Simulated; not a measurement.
# NaMoS2, a composed functional: a self-consistent calculation at fixed positions

Program: an electronic-structure code (development build), plane waves with its own PAW datasets. The cell is a known structure type with other elements put in, then strained and with its atoms displaced. It was generated, and needn't be a real material.

## Input

Lengths are in Å, energies in eV and positions fractional. Keys for the starting density, mixing and convergence are left out.

```yaml
crystal:
  lattice:
    - [3.542223, 0.00868, 0.005155]
    - [-1.763595, 3.023794, 0.028102]
    - [-1.759249, 1.069341, 6.376532]
  atoms:
    - { symbol: Na, position: [0.513992, 0.480838, 0.524494] }
    - { symbol: Mo, position: [0.014935, 0.96686, 0.03098] }
    - { symbol: S, position: [0.231372, 0.686137, 0.796143] }
    - { symbol: S, position: [0.714655, 0.196748, 0.18018] }
kpoints:
  mp_grid: { grid: [6, 6, 3], shift: [0.0, 0.0, 0.0] }
magnetization:
  spin_polarized: false
scf:
  occupations: { method: tetrahedron }
  lower_state_search: "off"
hamiltonian:
  pseudopotentials: { kind: paw }
  xc:
    exchange: { pbe: { weight: 1.0, kappa: 0.799, mu: 0.1824 } }
    correlation: lyp
basis:
  ecutwfc: 420
```

## Result

- Free energy: -8204.5559 eV per cell, -2051.1390 eV per atom (its zero depends on the PAW datasets)
- Valence electrons: 35
- k-points at the start of the run: 56
- Spin: not polarised

Electrons near each atom are the smooth valence density's integral over a sphere (radii in Å: Na 1.40, Mo 1.40, S 1.32). The spheres may overlap, only waves up to 11 Å⁻¹ are summed, and the values aren't ionic charges.

| Atom | Electrons |
|---|---|
| Na 1 | 8.38 |
| Mo 2 | 13.15 |
| S 3 | 5.54 |
| S 4 | 5.97 |

Long-wave Fourier components of the smooth valence density, as its integral over the cell times exp(-iG·r), in electrons:

| h k l | d, Å | Re | Im |
|---|---|---|---|
| 0 0 1 | 6.368 | 7.31 | -0.78 |
| 0 0 2 | 3.184 | 9.61 | -5.88 |
| 1 0 0 | 3.031 | 0.88 | -0.23 |
| 1 -1 -1 | 3.016 | -0.33 | -0.03 |
| 0 1 0 | 2.981 | 0.83 | 0.76 |
| 1 0 -1 | 2.907 | 9.19 | 0.77 |
| 0 1 1 | 2.903 | 9.76 | -2.28 |
| 1 -1 0 | 2.900 | 8.61 | -2.63 |
| 1 0 1 | 2.594 | 15.8 | -2.47 |
| 1 -1 -2 | 2.580 | 15.6 | 0.11 |
| 0 1 -1 | 2.534 | 15.2 | 5.14 |
| 0 1 2 | 2.397 | -1.91 | -1.05 |
| 1 0 -2 | 2.376 | -2.25 | 0.34 |
| 1 -1 1 | 2.375 | -1.82 | -0.48 |

This state isn't known to be the ground state.
